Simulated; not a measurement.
# F6TlCs3, r2SCAN: a self-consistent calculation at fixed positions

Program: an electronic-structure code (development build), plane waves with its own PAW datasets. The cell is a slab in vacuum. It was generated, and needn't be a real material.

## Input

Lengths are in Å, energies in eV and positions fractional. Keys for the starting density, mixing and convergence are left out.

```yaml
crystal:
  lattice:
    - [6.837804, 0.0, 0.0]
    - [0.015309, 6.819315, 0.0]
    - [0.0, 0.0, 19.89468026]
  atoms:
    - { symbol: F, position: [0.383339, 0.684319, 0.57275011] }
    - { symbol: F, position: [0.706796, 0.388458, 0.56066612] }
    - { symbol: F, position: [0.398835, 0.095809, 0.56988819] }
    - { symbol: F, position: [0.123254, 0.390495, 0.56895773] }
    - { symbol: Tl, position: [0.430287, 0.40628, 0.56149994] }
    - { symbol: F, position: [0.413277, 0.419315, 0.47545251] }
    - { symbol: F, position: [0.909828, 0.890295, 0.42724989] }
    - { symbol: Cs, position: [0.888763, 0.894455, 0.56627287] }
    - { symbol: Cs, position: [0.911518, 0.397273, 0.43711037] }
    - { symbol: Cs, position: [0.351927, 0.897111, 0.44971778] }
kpoints:
  mp_grid: { grid: [3, 3, 1], shift: [0.0, 0.0, 0.0] }
magnetization:
  spin_polarized: false
scf:
  occupations: { method: fermi_dirac }
  lower_state_search: "off"
hamiltonian:
  pseudopotentials: { kind: paw }
  xc: r2scan
efield:
  axis: 3
  dipole_correction: true
basis:
  ecutwfc: 500
```

## Result

- Free energy: -33377.9324 eV per cell, -3337.7932 eV per atom (its zero depends on the PAW datasets)
- Energy extrapolated to zero smearing: -33377.9324 eV per cell
- Valence electrons: 82
- k-points at the start of the run: 5
- Spin: not polarised

Electrons near each atom are the smooth valence density's integral over a sphere (radii in Å: F 0.96, Tl 1.40, Cs 1.40). The spheres may overlap, only waves up to 11 Å⁻¹ are summed, and the values aren't ionic charges.

| Atom | Electrons |
|---|---|
| F 1 | 6.78 |
| F 2 | 6.79 |
| F 3 | 6.71 |
| F 4 | 6.71 |
| Tl 5 | 12.51 |
| F 6 | 6.95 |
| F 7 | 6.67 |
| Cs 8 | 6.67 |
| Cs 9 | 6.67 |
| Cs 10 | 6.68 |

Long-wave Fourier components of the smooth valence density, as its integral over the cell times exp(-iG·r), in electrons:

| h k l | d, Å | Re | Im |
|---|---|---|---|
| 0 0 1 | 19.895 | -74.8 | 9.83 |
| 0 0 2 | 9.947 | 55.1 | -17.3 |
| 1 0 0 | 6.838 | -10.4 | -8.86 |
| 0 1 0 | 6.819 | -11.8 | -7.10 |
| 0 0 3 | 6.632 | -28.3 | 20.9 |
| 1 0 1 | 6.466 | 14.3 | 0.85 |
| 1 0 -1 | 6.466 | 5.97 | 15.9 |
| 0 1 1 | 6.451 | 15.5 | 1.54 |
| 0 1 -1 | 6.451 | 7.17 | 12.2 |
| 1 0 2 | 5.635 | -16.6 | 6.21 |
| 1 0 -2 | 5.635 | -2.18 | -20.0 |
| 0 1 2 | 5.625 | -17.4 | 3.41 |
| 0 1 -2 | 5.625 | -2.28 | -15.7 |
| 0 0 4 | 4.974 | 1.15 | -19.9 |

This state isn't known to be the ground state.
